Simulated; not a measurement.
# P2SrNi2, r2SCAN with spin-orbit coupling: a self-consistent calculation at fixed positions

Program: an electronic-structure code (development build), plane waves with its own PAW datasets. The cell is a crystal's, with a point defect. It was generated, and needn't be a real material.

## Input

Lengths are in Å, energies in eV and positions fractional. Keys for the starting density, mixing and convergence are left out.

```yaml
crystal:
  lattice:
    - [0.096821, 4.015574, -0.152692]
    - [4.223881, 0.096821, 0.068285]
    - [2.076881, 2.242844, -5.431219]
  atoms:
    - { symbol: P, position: [0.982449, 0.004303, 0.016397] }
    - { symbol: P, position: [0.404745, 0.390791, 0.227593] }
    - { symbol: Sr, position: [0.605154, 0.607342, 0.778347] }
    - { symbol: Ni, position: [0.748968, 0.256885, 0.497782], spin: 2, spin_axis: [0.33324, 0.35987, -0.87146] }
    - { symbol: Ni, position: [0.258351, 0.775296, 0.513225], spin: 2, spin_axis: [0.33324, 0.35987, -0.87146] }
kpoints:
  mp_grid: { grid: [5, 5, 4], shift: [0.5, 0.0, 0.0] }
magnetization:
  noncollinear: true
  spin_orbit: true
scf:
  occupations: { method: fermi_dirac }
hamiltonian:
  pseudopotentials: { kind: paw_fr }
  xc: r2scan
basis:
  ecutwfc: 500
```

## Result

- Free energy: -16752.1074 eV per cell, -3350.4215 eV per atom (its zero depends on the PAW datasets)
- Energy extrapolated to zero smearing: -16752.0671 eV per cell
- Valence electrons: 56
- k-points at the start of the run: 100
- Spin: spinor wavefunctions, with every site's spin moment under 0.01 μB

Electrons near each atom are the smooth valence density's integral over a sphere (radii in Å: P 1.39, Sr 1.40, Ni 1.38). The spheres may overlap, only waves up to 11 Å⁻¹ are summed, and the values aren't ionic charges.

| Atom | Electrons |
|---|---|
| P 1 | 4.06 |
| P 2 | 4.41 |
| Sr 3 | 8.56 |
| Ni 4 | 17.45 |
| Ni 5 | 17.45 |

Long-wave Fourier components of the smooth valence density, as the integral over the cell of the density times exp(-iG·r), in electrons:

| h k l | d, Å | Re | Im |
|---|---|---|---|
| 0 0 1 | 5.376 | -27.1 | 4.58 |
| 0 1 0 | 3.974 | -2.44 | 1.86 |
| 0 1 1 | 3.882 | -7.07 | -2.08 |
| 1 0 1 | 3.846 | -1.27 | -2.17 |
| 1 0 0 | 3.665 | -5.00 | 2.41 |
| 1 1 1 | 2.978 | -18.6 | 4.25 |
| 1 -1 0 | 2.836 | -19.1 | -1.96 |
| 0 1 -1 | 2.779 | 3.85 | 2.54 |
| 1 0 2 | 2.774 | 1.09 | -2.25 |
| 0 0 2 | 2.688 | 22.0 | -1.05 |
| 0 1 2 | 2.686 | 7.98 | -3.30 |
| 1 1 2 | 2.639 | 26.3 | -2.30 |
| 1 -1 1 | 2.590 | 27.0 | 3.76 |
| 1 0 -1 | 2.578 | 2.82 | 2.55 |

This state isn't known to be the ground state.
